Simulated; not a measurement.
# GaHo, PBE: a self-consistent calculation at fixed positions

Program: an electronic-structure code (development build), plane waves with its own PAW datasets. The system is an isolated atom, molecule or cluster in a periodic box.

## Input

Lengths are in Å, energies in eV and positions fractional. Keys for the starting density, mixing and convergence are left out.

```yaml
crystal:
  lattice:
    - [10.028864, 0.0, 0.0]
    - [0.0, 6.306212, 0.0]
    - [0.0, 0.0, 6.717368]
  atoms:
    - { symbol: Ga, position: [0.254153, 0.061173, 0.644204] }
    - { symbol: Ho, position: [0.658673, 0.937855, 0.457403] }
kpoints:
  mp_grid: { grid: [1, 1, 1], shift: [0.0, 0.0, 0.0] }
magnetization:
  spin_polarized: false
scf:
  occupations: { method: fermi_dirac }
  lower_state_search: "off"
hamiltonian:
  pseudopotentials: { kind: paw }
  xc: pbe
basis:
  ecutwfc: 420
```

## Result

- Free energy: -15096.5539 eV per cell, -7548.2769 eV per atom (its zero depends on the PAW datasets)
- Energy extrapolated to zero smearing: -15096.1051 eV per cell
- Valence electrons: 34
- k-points at the start of the run: 1
- Spin: not polarised

Electrons near each atom are the smooth valence density's integral over a sphere (radii in Å: Ga 1.40, Ho 1.40). The spheres may overlap, only waves up to 11 Å⁻¹ are summed, and the values aren't ionic charges.

| Atom | Electrons |
|---|---|
| Ga 1 | 11.45 |
| Ho 2 | 18.80 |

Long-wave Fourier components of the smooth valence density, as its integral over the cell times exp(-iG·r), in electrons:

| h k l | d, Å | Re | Im |
|---|---|---|---|
| 1 0 0 | 10.029 | -11.1 | 4.43 |
| 0 0 1 | 6.717 | -25.2 | 4.39 |
| 0 1 0 | 6.306 | 27.7 | 2.57 |
| 1 0 1 | 5.581 | 22.4 | -5.07 |
| 1 0 -1 | 5.581 | -3.26 | -9.74 |
| 1 1 0 | 5.338 | -18.9 | -0.34 |
| 1 -1 0 | 5.338 | 0.67 | 6.75 |
| 2 0 0 | 5.014 | -17.7 | -15.2 |
| 0 1 1 | 4.598 | -16.3 | 0.21 |
| 0 1 -1 | 4.598 | -26.0 | -7.47 |
| 1 1 1 | 4.179 | 25.4 | -2.71 |
| 1 1 -1 | 4.179 | 5.41 | -3.16 |
| 1 -1 1 | 4.179 | 12.5 | -5.58 |
| 1 -1 -1 | 4.179 | -11.2 | -12.9 |

This state isn't known to be the ground state.
